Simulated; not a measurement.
# Sm2Ni4, a composed functional: a self-consistent calculation at fixed positions

Program: an electronic-structure code (development build), plane waves with its own PAW datasets. The cell is a known structure type with other elements put in, then strained and with its atoms displaced. It was generated, and needn't be a real material.

## Input

Lengths are in Å, energies in eV and positions fractional. Keys for the starting density, mixing and convergence are left out.

```yaml
crystal:
  lattice:
    - [0.088233, 3.728133, 3.607472]
    - [3.708361, 0.059081, 3.636625]
    - [3.666598, 3.715524, 0.100843]
  atoms:
    - { symbol: Sm, position: [0.017265, 0.977166, 0.023875] }
    - { symbol: Sm, position: [0.209911, 0.235377, 0.277942] }
    - { symbol: Ni, position: [0.628951, 0.635855, 0.623089] }
    - { symbol: Ni, position: [0.135909, 0.605753, 0.648953] }
    - { symbol: Ni, position: [0.563864, 0.649308, 0.125117] }
    - { symbol: Ni, position: [0.573159, 0.149959, 0.628776] }
kpoints:
  mp_grid: { grid: [4, 4, 4], shift: [0.0, 0.5, 0.5] }
magnetization:
  spin_polarized: false
scf:
  occupations: { method: fermi_dirac }
  lower_state_search: "off"
hamiltonian:
  pseudopotentials: { kind: paw }
  xc:
    exchange: { pbe: { weight: 1.0, kappa: 1.139, mu: 0.2547 } }
    correlation: { pbe: { weight: 1.0, beta: 0.0898 } }
basis:
  ecutwfc: 420
```

## Result

- Free energy: -39968.3038 eV per cell, -6661.3840 eV per atom (its zero depends on the PAW datasets)
- Energy extrapolated to zero smearing: -39967.5765 eV per cell
- Valence electrons: 104
- k-points at the start of the run: 32
- Spin: not polarised

Electrons near each atom are the smooth valence density's integral over a sphere (radii in Å: Sm 1.40, Ni 1.38). The spheres may overlap, only waves up to 11 Å⁻¹ are summed, and the values aren't ionic charges.

| Atom | Electrons |
|---|---|
| Sm 1 | 13.93 |
| Sm 2 | 13.88 |
| Ni 3 | 17.65 |
| Ni 4 | 17.72 |
| Ni 5 | 17.71 |
| Ni 6 | 17.72 |

Long-wave Fourier components of the smooth valence density, as its integral over the cell times exp(-iG·r), in electrons:

| h k l | d, Å | Re | Im |
|---|---|---|---|
| 1 1 1 | 4.293 | -8.20 | -15.6 |
| 0 1 0 | 4.202 | -10.2 | 11.5 |
| 1 0 0 | 4.155 | -14.6 | 0.29 |
| 0 0 1 | 4.135 | -10.8 | 10.7 |
| 1 0 1 | 3.692 | 1.58 | -4.22 |
| 0 1 1 | 3.641 | 3.70 | 0.41 |
| 1 1 0 | 3.569 | -0.65 | -2.84 |
| 1 1 2 | 2.608 | 14.4 | -5.60 |
| 1 2 1 | 2.596 | 14.6 | 5.38 |
| 2 1 1 | 2.591 | 10.4 | 17.8 |
| 1 -1 0 | 2.577 | 14.2 | 2.84 |
| 0 1 -1 | 2.542 | 13.6 | 9.85 |
| 1 0 -1 | 2.505 | 13.7 | 1.34 |
| 2 1 2 | 2.244 | 20.1 | -25.3 |

This state isn't known to be the ground state.
